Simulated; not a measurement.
# S8Ge2Cd4Ga2, r2SCAN: a self-consistent calculation at fixed positions

Program: an electronic-structure code (development build), plane waves with its own PAW datasets. The cell is a crystal's, with a point defect. It was generated, and needn't be a real material.

## Input

Lengths are in Å, energies in eV and positions fractional. Keys for the starting density, mixing and convergence are left out.

```yaml
crystal:
  lattice:
    - [8.440931, -0.091542, 0.085954]
    - [-0.078045, 7.048848, 0.068358]
    - [0.069711, 0.065029, 6.715836]
  atoms:
    - { symbol: S, position: [0.020542, 0.365566, 0.533249] }
    - { symbol: Ge, position: [0.487046, 0.650654, 0.070206] }
    - { symbol: Cd, position: [0.263022, 0.81713, 0.501776] }
    - { symbol: Cd, position: [0.229153, 0.167559, 0.990491] }
    - { symbol: Cd, position: [0.741201, 0.856592, 0.496648] }
    - { symbol: Cd, position: [0.747382, 0.162068, 0.027455] }
    - { symbol: Ga, position: [0.482703, 0.306542, 0.530252] }
    - { symbol: Ga, position: [0.005672, 0.623757, 0.977952] }
    - { symbol: S, position: [0.253364, 0.156277, 0.367046] }
    - { symbol: Ge, position: [0.240061, 0.798376, 0.907741] }
    - { symbol: S, position: [0.77257, 0.121044, 0.429963] }
    - { symbol: S, position: [0.78359, 0.839834, 0.88638] }
    - { symbol: S, position: [0.020097, 0.718284, 0.365842] }
    - { symbol: S, position: [0.489851, 0.283452, 0.847153] }
    - { symbol: S, position: [0.508212, 0.647327, 0.380933] }
    - { symbol: S, position: [0.999163, 0.357216, 0.862882] }
kpoints:
  mp_grid: { grid: [2, 3, 3], shift: [0.0, 0.0, 0.5] }
magnetization:
  spin_polarized: false
scf:
  occupations: { method: fermi_dirac }
  lower_state_search: "off"
hamiltonian:
  pseudopotentials: { kind: paw }
  xc: r2scan
basis:
  ecutwfc: 500
```

## Result

- Free energy: -56503.7851 eV per cell, -3531.4866 eV per atom (its zero depends on the PAW datasets)
- Energy extrapolated to zero smearing: -56503.6799 eV per cell
- Valence electrons: 182
- k-points at the start of the run: 10
- Spin: not polarised

Electrons near each atom are the smooth valence density's integral over a sphere (radii in Å: S 1.32, Ge 1.40, Cd 1.40, Ga 1.40). The spheres may overlap, only waves up to 11 Å⁻¹ are summed, and the values aren't ionic charges.

| Atom | Electrons |
|---|---|
| S 1 | 5.10 |
| Ge 2 | 12.88 |
| Cd 3 | 18.83 |
| Cd 4 | 18.79 |
| Cd 5 | 19.26 |
| Cd 6 | 18.61 |
| Ga 7 | 11.95 |
| Ga 8 | 12.28 |
| S 9 | 5.26 |
| Ge 10 | 12.98 |
| S 11 | 5.85 |
| S 12 | 5.26 |
| S 13 | 5.25 |
| S 14 | 5.43 |
| S 15 | 5.52 |
| S 16 | 5.58 |

Long-wave Fourier components of the smooth valence density, as its integral over the cell times exp(-iG·r), in electrons:

| h k l | d, Å | Re | Im |
|---|---|---|---|
| 1 0 0 | 8.438 | -5.46 | -12.0 |
| 0 1 0 | 7.047 | 19.1 | 12.4 |
| 0 0 1 | 6.714 | 11.9 | 2.50 |
| 1 -1 0 | 5.469 | -8.01 | 1.04 |
| 1 1 0 | 5.351 | 9.65 | 9.96 |
| 1 0 1 | 5.308 | 19.2 | -1.55 |
| 1 0 -1 | 5.201 | 5.68 | -13.2 |
| 0 1 1 | 4.909 | -4.12 | -20.9 |
| 0 1 -1 | 4.814 | -10.3 | -19.3 |
| 1 -1 -1 | 4.244 | -17.7 | 7.54 |
| 1 1 1 | 4.243 | -1.43 | -15.5 |
| 1 -1 1 | 4.236 | 0.84 | -6.22 |
| 2 0 0 | 4.219 | -35.0 | -0.87 |
| 1 1 -1 | 4.128 | 7.94 | -7.21 |

This state isn't known to be the ground state.
